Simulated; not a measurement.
# Ba2F2Zn2Sb2, PBE: a self-consistent calculation at fixed positions

Program: an electronic-structure code (development build), plane waves with its own PAW datasets. The cell matches entry 7203813 of the Crystallography Open Database, at 0.989 times its volume per atom.

## Input

Lengths are in Å, energies in eV and positions fractional. Keys for the starting density, mixing and convergence are left out.

```yaml
crystal:
  lattice:
    - [4.421854, 0.0, 0.0]
    - [0.0, 4.421854, 0.0]
    - [0.0, 0.0, 9.742566]
  atoms:
    - { symbol: Ba, position: [0.75, 0.75, 0.35079] }
    - { symbol: Ba, position: [0.25, 0.25, 0.64921] }
    - { symbol: F, position: [0.25, 0.75, 0.5] }
    - { symbol: F, position: [0.75, 0.25, 0.5] }
    - { symbol: Zn, position: [0.25, 0.75, 0.0] }
    - { symbol: Zn, position: [0.75, 0.25, 0.0] }
    - { symbol: Sb, position: [0.25, 0.25, 0.16604] }
    - { symbol: Sb, position: [0.75, 0.75, 0.83396] }
kpoints:
  mp_grid: { grid: [4, 4, 2], shift: [0.0, 0.0, 0.5] }
magnetization:
  spin_polarized: false
scf:
  occupations: { method: methfessel_paxton, width: 0.0849 }
  lower_state_search: "off"
hamiltonian:
  pseudopotentials: { kind: paw }
  xc: pbe
basis:
  ecutwfc: 420
```

## Result

- Free energy: -33131.6321 eV per cell, -4141.4540 eV per atom (its zero depends on the PAW datasets)
- Energy extrapolated to zero smearing: -33131.6315 eV per cell
- Valence electrons: 88
- k-points at the start of the run: 6
- Spin: not polarised

Electrons near each atom are the smooth valence density's integral over a sphere (radii in Å: Ba 1.40, F 0.96, Zn 1.40, Sb 1.40). The spheres may overlap, only waves up to 11 Å⁻¹ are summed, and the values aren't ionic charges.

| Atom | Electrons |
|---|---|
| Ba 1 | 7.35 |
| Ba 2 | 7.35 |
| F 3 | 6.70 |
| F 4 | 6.70 |
| Zn 5 | 11.21 |
| Zn 6 | 11.21 |
| Sb 7 | 13.26 |
| Sb 8 | 13.26 |

Long-wave Fourier components of the smooth valence density, as its integral over the cell times exp(-iG·r), in electrons:

| h k l | d, Å | Re | Im |
|---|---|---|---|
| 0 0 1 | 9.743 | 13.1 | 0.00 |
| 0 0 2 | 4.871 | 17.7 | 0.00 |
| 0 1 1 | 4.027 | -10.6 | 0.00 |
| 0 1 -1 | 4.027 | 10.6 | 0.00 |
| 1 0 1 | 4.027 | -10.6 | 0.00 |
| 1 0 -1 | 4.027 | 10.6 | 0.00 |
| 0 1 2 | 3.274 | -24.2 | 0.00 |
| 0 1 -2 | 3.274 | 24.2 | 0.00 |
| 1 0 2 | 3.274 | -24.2 | 0.00 |
| 1 0 -2 | 3.274 | 24.2 | 0.00 |
| 0 0 3 | 3.248 | -5.46 | 0.00 |
| 1 1 0 | 3.127 | 2.72 | 0.00 |
| 1 -1 0 | 3.127 | -2.72 | 0.00 |
| 1 1 1 | 2.977 | 0.89 | 0.00 |

This state isn't known to be the ground state.
